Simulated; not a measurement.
# CuO2Ca2Cl2, PBE: a self-consistent calculation at fixed positions

Program: an electronic-structure code (development build), plane waves with its own PAW datasets. The cell matches entry 2002174 of the Crystallography Open Database, at 1.045 times its volume per atom.

## Input

Lengths are in Å, energies in eV and positions fractional. Keys for the starting density, mixing and convergence are left out.

```yaml
crystal:
  lattice:
    - [0.0, 3.922581, 0.0]
    - [3.922581, 0.0, 0.0]
    - [1.961291, 1.961291, -7.597084]
  atoms:
    - { symbol: Cu, position: [0.0, 0.0, 0.0] }
    - { symbol: O, position: [0.5, 0.0, 0.0] }
    - { symbol: O, position: [0.0, 0.5, 0.0] }
    - { symbol: Ca, position: [0.3957, 0.3957, 0.2086] }
    - { symbol: Ca, position: [0.6043, 0.6043, 0.7914] }
    - { symbol: Cl, position: [0.1826, 0.1826, 0.6348] }
    - { symbol: Cl, position: [0.8174, 0.8174, 0.3652] }
kpoints:
  mp_grid: { grid: [5, 5, 3], shift: [0.5, 0.5, 0.5] }
magnetization:
  spin_polarized: false
scf:
  occupations: { method: fermi_dirac }
  lower_state_search: "off"
hamiltonian:
  pseudopotentials: { kind: paw }
  xc: pbe
basis:
  ecutwfc: 420
```

## Result

- Free energy: -13562.0254 eV per cell, -1937.4322 eV per atom (its zero depends on the PAW datasets)
- Energy extrapolated to zero smearing: -13562.0014 eV per cell
- Valence electrons: 65
- k-points at the start of the run: 24
- Spin: not polarised

Electrons near each atom are the smooth valence density's integral over a sphere (radii in Å: Cu 1.40, O 0.95, Ca 1.40, Cl 1.28). The spheres may overlap, only waves up to 11 Å⁻¹ are summed, and the values aren't ionic charges.

| Atom | Electrons |
|---|---|
| Cu 1 | 19.09 |
| O 2 | 5.67 |
| O 3 | 5.67 |
| Ca 4 | 8.42 |
| Ca 5 | 8.42 |
| Cl 6 | 6.23 |
| Cl 7 | 6.23 |

Long-wave Fourier components of the smooth valence density, as its integral over the cell times exp(-iG·r), in electrons:

| h k l | d, Å | Re | Im |
|---|---|---|---|
| 0 0 1 | 7.597 | 25.8 | 0.00 |
| 0 0 2 | 3.799 | 13.4 | 0.00 |
| 0 1 0 | 3.798 | 9.07 | 0.00 |
| 0 1 1 | 3.798 | 9.07 | 0.00 |
| 1 0 0 | 3.798 | 9.07 | 0.00 |
| 1 0 1 | 3.798 | 9.07 | 0.00 |
| 0 1 -1 | 3.101 | 11.9 | 0.00 |
| 1 0 2 | 3.101 | 11.9 | 0.00 |
| 1 0 -1 | 3.101 | 11.9 | 0.00 |
| 0 1 2 | 3.101 | 11.9 | 0.00 |
| 1 1 1 | 2.774 | 22.1 | 0.00 |
| 1 -1 0 | 2.774 | 22.1 | 0.00 |
| 1 1 0 | 2.606 | 4.26 | 0.00 |
| 1 1 2 | 2.606 | 4.26 | 0.00 |

This state isn't known to be the ground state.
